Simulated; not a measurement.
# Si4Cu4Nb5, a composed functional: a self-consistent calculation at fixed positions

Program: an electronic-structure code (development build), plane waves with its own PAW datasets. The cell matches entry 1537323 of the Crystallography Open Database, at 0.962 times its volume per atom.

## Input

Lengths are in Å, energies in eV and positions fractional. Keys for the starting density, mixing and convergence are left out.

```yaml
crystal:
  lattice:
    - [-5.02941711, 5.02941711, 1.77688831]
    - [5.02941711, -5.02941711, 1.77688831]
    - [5.02941711, 5.02941711, -1.77688831]
  atoms:
    - { symbol: Si, position: [0.2481, 0.4404, 0.6885] }
    - { symbol: Si, position: [0.4404, 0.7519, 0.1923] }
    - { symbol: Si, position: [0.7519, 0.5596, 0.3115] }
    - { symbol: Si, position: [0.5596, 0.2481, 0.8077] }
    - { symbol: Cu, position: [0.39695, 0.08164, 0.47859] }
    - { symbol: Cu, position: [0.08164, 0.60305, 0.68469] }
    - { symbol: Cu, position: [0.60305, 0.91836, 0.52141] }
    - { symbol: Cu, position: [0.91836, 0.39695, 0.31531] }
    - { symbol: Nb, position: [0.12863, 0.19576, 0.32439] }
    - { symbol: Nb, position: [0.19576, 0.87137, 0.06713] }
    - { symbol: Nb, position: [0.87137, 0.80424, 0.67561] }
    - { symbol: Nb, position: [0.80424, 0.12863, 0.93287] }
    - { symbol: Nb, position: [0.5, 0.5, 0.0] }
kpoints:
  mp_grid: { grid: [5, 5, 3], shift: [0.5, 0.5, 0.5] }
magnetization:
  spin_polarized: false
scf:
  occupations: { method: fermi_dirac }
  lower_state_search: "off"
hamiltonian:
  pseudopotentials: { kind: paw }
  xc: { exchange: { rpw86: 0.83, b88: 0.17 }, correlation: vwn5 }
basis:
  ecutwfc: 420
```

## Result

- Free energy: -52543.4179 eV per cell, -4041.8014 eV per atom (its zero depends on the PAW datasets)
- Energy extrapolated to zero smearing: -52543.3544 eV per cell
- Valence electrons: 157
- k-points at the start of the run: 38
- Spin: not polarised

Electrons near each atom are the smooth valence density's integral over a sphere (radii in Å: Si 1.40, Cu 1.40, Nb 1.40). The spheres may overlap, only waves up to 11 Å⁻¹ are summed, and the values aren't ionic charges.

| Atom | Electrons |
|---|---|
| Si 1 | 4.10 |
| Si 2 | 4.10 |
| Si 3 | 4.10 |
| Si 4 | 4.10 |
| Cu 5 | 19.15 |
| Cu 6 | 19.15 |
| Cu 7 | 19.15 |
| Cu 8 | 19.15 |
| Nb 9 | 11.47 |
| Nb 10 | 11.47 |
| Nb 11 | 11.47 |
| Nb 12 | 11.47 |
| Nb 13 | 11.59 |

Long-wave Fourier components of the smooth valence density, as its integral over the cell times exp(-iG·r), in electrons:

| h k l | d, Å | Re | Im |
|---|---|---|---|
| 1 -1 0 | 7.113 | -28.1 | 0.00 |
| 0 0 1 | 7.113 | -28.1 | 0.00 |
| 1 -1 1 | 5.029 | 19.2 | 0.00 |
| 1 -1 -1 | 5.029 | 19.2 | 0.00 |
| 2 -2 0 | 3.556 | 13.1 | 0.00 |
| 0 0 2 | 3.556 | 13.1 | 0.00 |
| 0 1 0 | 3.351 | 7.51 | 0.00 |
| 0 1 -1 | 3.351 | 7.51 | 0.00 |
| 1 0 0 | 3.351 | 7.51 | 0.00 |
| 1 0 -1 | 3.351 | 7.51 | 0.00 |
| 1 -1 -2 | 3.181 | 10.5 | 0.00 |
| 2 -2 1 | 3.181 | 10.5 | 0.00 |
| 2 -2 -1 | 3.181 | -2.84 | 0.00 |
| 1 -1 2 | 3.181 | -2.84 | 0.00 |

This state isn't known to be the ground state.
